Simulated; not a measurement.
# N4H8MnCl2, r2SCAN: a self-consistent calculation at fixed positions

Program: an electronic-structure code (development build), plane waves with its own PAW datasets. The cell is strained, with displaced atoms. It was generated, and needn't be a real material.

## Input

Lengths are in Å, energies in eV and positions fractional. Keys for the starting density, mixing and convergence are left out.

```yaml
crystal:
  lattice:
    - [4.340009, 3.910443, 0.059813]
    - [4.371573, -3.946224, 0.039774]
    - [1.054593, -0.01486, -4.045405]
  atoms:
    - { symbol: "N", position: [0.246241, 0.83697, 0.626251] }
    - { symbol: "N", position: [0.145304, 0.762563, 0.407868] }
    - { symbol: "N", position: [0.75103, 0.135509, 0.383517] }
    - { symbol: "N", position: [0.854066, 0.250101, 0.636621] }
    - { symbol: H, position: [0.337361, 0.984543, 0.465033] }
    - { symbol: H, position: [0.02045, 0.667707, 0.522673] }
    - { symbol: H, position: [0.662294, 0.011419, 0.540785] }
    - { symbol: H, position: [0.995886, 0.326457, 0.482449] }
    - { symbol: Mn, position: [0.001903, 0.002678, 0.988787] }
    - { symbol: Cl, position: [0.269935, 0.309151, 0.004504] }
    - { symbol: Cl, position: [0.724267, 0.713282, 0.011408] }
    - { symbol: H, position: [0.378011, 0.729273, 0.691348] }
    - { symbol: H, position: [0.281005, 0.620703, 0.288634] }
    - { symbol: H, position: [0.638022, 0.282819, 0.289236] }
    - { symbol: H, position: [0.721669, 0.362131, 0.681495] }
kpoints:
  mp_grid: { grid: [3, 3, 5], shift: [0.0, 0.5, 0.0] }
magnetization:
  spin_polarized: false
scf:
  occupations: { method: cold, width: 0.1011 }
  lower_state_search: "off"
hamiltonian:
  pseudopotentials: { kind: paw }
  xc: r2scan
basis:
  ecutwfc: 500
```

## Result

- Free energy: -7740.5726 eV per cell, -516.0382 eV per atom (its zero depends on the PAW datasets)
- Energy extrapolated to zero smearing: -7740.5739 eV per cell
- Valence electrons: 57
- k-points at the start of the run: 23
- Spin: not polarised

Electrons near each atom are the smooth valence density's integral over a sphere (radii in Å: N 1.02, H 0.66, Mn 1.40, Cl 1.28). The spheres may overlap, only waves up to 11 Å⁻¹ are summed, and the values aren't ionic charges.

| Atom | Electrons |
|---|---|
| N 1 | 5.69 |
| N 2 | 5.64 |
| N 3 | 5.27 |
| N 4 | 5.36 |
| H 5 | 0.81 |
| H 6 | 1.07 |
| H 7 | 0.98 |
| H 8 | 0.92 |
| Mn 9 | 14.38 |
| Cl 10 | 6.23 |
| Cl 11 | 6.24 |
| H 12 | 1.02 |
| H 13 | 0.70 |
| H 14 | 0.84 |
| H 15 | 1.04 |

Long-wave Fourier components of the smooth valence density, as its integral over the cell times exp(-iG·r), in electrons:

| h k l | d, Å | Re | Im |
|---|---|---|---|
| 0 1 0 | 5.774 | 15.0 | 0.43 |
| 1 0 0 | 5.736 | 16.7 | -0.19 |
| 1 1 0 | 4.227 | 17.6 | 0.49 |
| 0 0 1 | 4.057 | 6.53 | 1.33 |
| 1 -1 0 | 3.928 | 5.61 | 1.25 |
| 0 1 1 | 3.619 | 5.60 | -0.21 |
| 1 0 1 | 3.594 | 7.36 | 1.57 |
| 1 1 1 | 3.360 | 2.04 | 1.42 |
| 1 0 -1 | 3.088 | 5.16 | -1.06 |
| 0 1 -1 | 3.084 | 4.49 | -1.33 |
| 0 2 0 | 2.887 | -4.34 | 0.68 |
| 2 0 0 | 2.868 | -4.89 | -0.61 |
| 1 -1 -1 | 2.830 | 25.1 | 1.37 |
| 1 -1 1 | 2.815 | 24.9 | 0.15 |

This state isn't known to be the ground state.
